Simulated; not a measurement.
# Li6Ag4Ge6, BLYP: a self-consistent calculation at fixed positions

Program: an electronic-structure code (development build), plane waves with its own PAW datasets. The cell is a known structure type with other elements put in, at an estimated volume, with no exact symmetry. It was generated, and needn't be a real material.

## Input

Lengths are in Å, energies in eV and positions fractional. Keys for the starting density, mixing and convergence are left out.

```yaml
crystal:
  lattice:
    - [6.22001469, 0.17457337, 0.00444095]
    - [0.17457337, 6.25166624, 0.05326304]
    - [0.00447239, 0.05364335, 6.18140304]
  atoms:
    - { symbol: Li, position: [0.752024, 0.246156, 0.265916] }
    - { symbol: Li, position: [0.25368, 0.752073, 0.70714] }
    - { symbol: Ag, position: [0.016174, 0.998455, 0.012272] }
    - { symbol: Ag, position: [0.492239, 0.989183, 0.523605] }
    - { symbol: Ag, position: [0.481266, 0.507058, 0.00973] }
    - { symbol: Ag, position: [0.97004, 0.494592, 0.486574] }
    - { symbol: Ge, position: [0.248068, 0.248079, 0.26417] }
    - { symbol: Ge, position: [0.234723, 0.222252, 0.757194] }
    - { symbol: Ge, position: [0.748143, 0.764345, 0.753126] }
    - { symbol: Ge, position: [0.742856, 0.754358, 0.239539] }
    - { symbol: Li, position: [0.99414, 0.999752, 0.53119] }
    - { symbol: Li, position: [0.466478, 0.004426, 0.010308] }
    - { symbol: Li, position: [0.506709, 0.456538, 0.489967] }
    - { symbol: Li, position: [0.98561, 0.505196, 0.010554] }
    - { symbol: Ge, position: [0.260956, 0.749961, 0.295185] }
    - { symbol: Ge, position: [0.794898, 0.224802, 0.743956] }
kpoints:
  mp_grid: { grid: [3, 3, 3], shift: [0.0, 0.0, 0.5] }
magnetization:
  spin_polarized: false
scf:
  occupations: { method: cold, width: 0.1045 }
  lower_state_search: "off"
hamiltonian:
  pseudopotentials: { kind: paw }
  xc: blyp
basis:
  ecutwfc: 420
```

## Result

- Free energy: -57483.7843 eV per cell, -3592.7365 eV per atom (its zero depends on the PAW datasets)
- Energy extrapolated to zero smearing: -57483.7832 eV per cell
- Valence electrons: 178
- k-points at the start of the run: 14
- Spin: not polarised

Electrons near each atom are the smooth valence density's integral over a sphere (radii in Å: Li 1.40, Ag 1.40, Ge 1.40). The spheres may overlap, only waves up to 11 Å⁻¹ are summed, and the values aren't ionic charges.

| Atom | Electrons |
|---|---|
| Li 1 | 2.82 |
| Li 2 | 2.93 |
| Ag 3 | 18.32 |
| Ag 4 | 18.40 |
| Ag 5 | 18.14 |
| Ag 6 | 18.32 |
| Ge 7 | 13.03 |
| Ge 8 | 13.07 |
| Ge 9 | 13.00 |
| Ge 10 | 12.99 |
| Li 11 | 3.13 |
| Li 12 | 2.94 |
| Li 13 | 2.87 |
| Li 14 | 2.82 |
| Ge 15 | 13.03 |
| Ge 16 | 13.05 |

Long-wave Fourier components of the smooth valence density, as its integral over the cell times exp(-iG·r), in electrons:

| h k l | d, Å | Re | Im |
|---|---|---|---|
| 0 1 0 | 6.244 | 5.98 | 1.12 |
| 1 0 0 | 6.213 | 3.05 | -1.91 |
| 0 0 1 | 6.181 | -4.20 | -0.78 |
| 1 1 0 | 4.532 | -18.0 | -10.5 |
| 0 1 1 | 4.431 | 17.9 | 7.61 |
| 1 0 1 | 4.383 | -17.4 | 0.67 |
| 1 0 -1 | 4.380 | 17.9 | -3.30 |
| 0 1 -1 | 4.355 | -17.6 | -9.03 |
| 1 -1 0 | 4.286 | 19.3 | 4.13 |
| 1 1 1 | 3.678 | 45.9 | 1.98 |
| 1 1 -1 | 3.633 | 41.2 | 5.28 |
| 1 -1 -1 | 3.541 | 55.6 | 3.70 |
| 1 -1 1 | 3.503 | 48.3 | 0.36 |
| 0 2 0 | 3.122 | -3.05 | -1.90 |

This state isn't known to be the ground state.
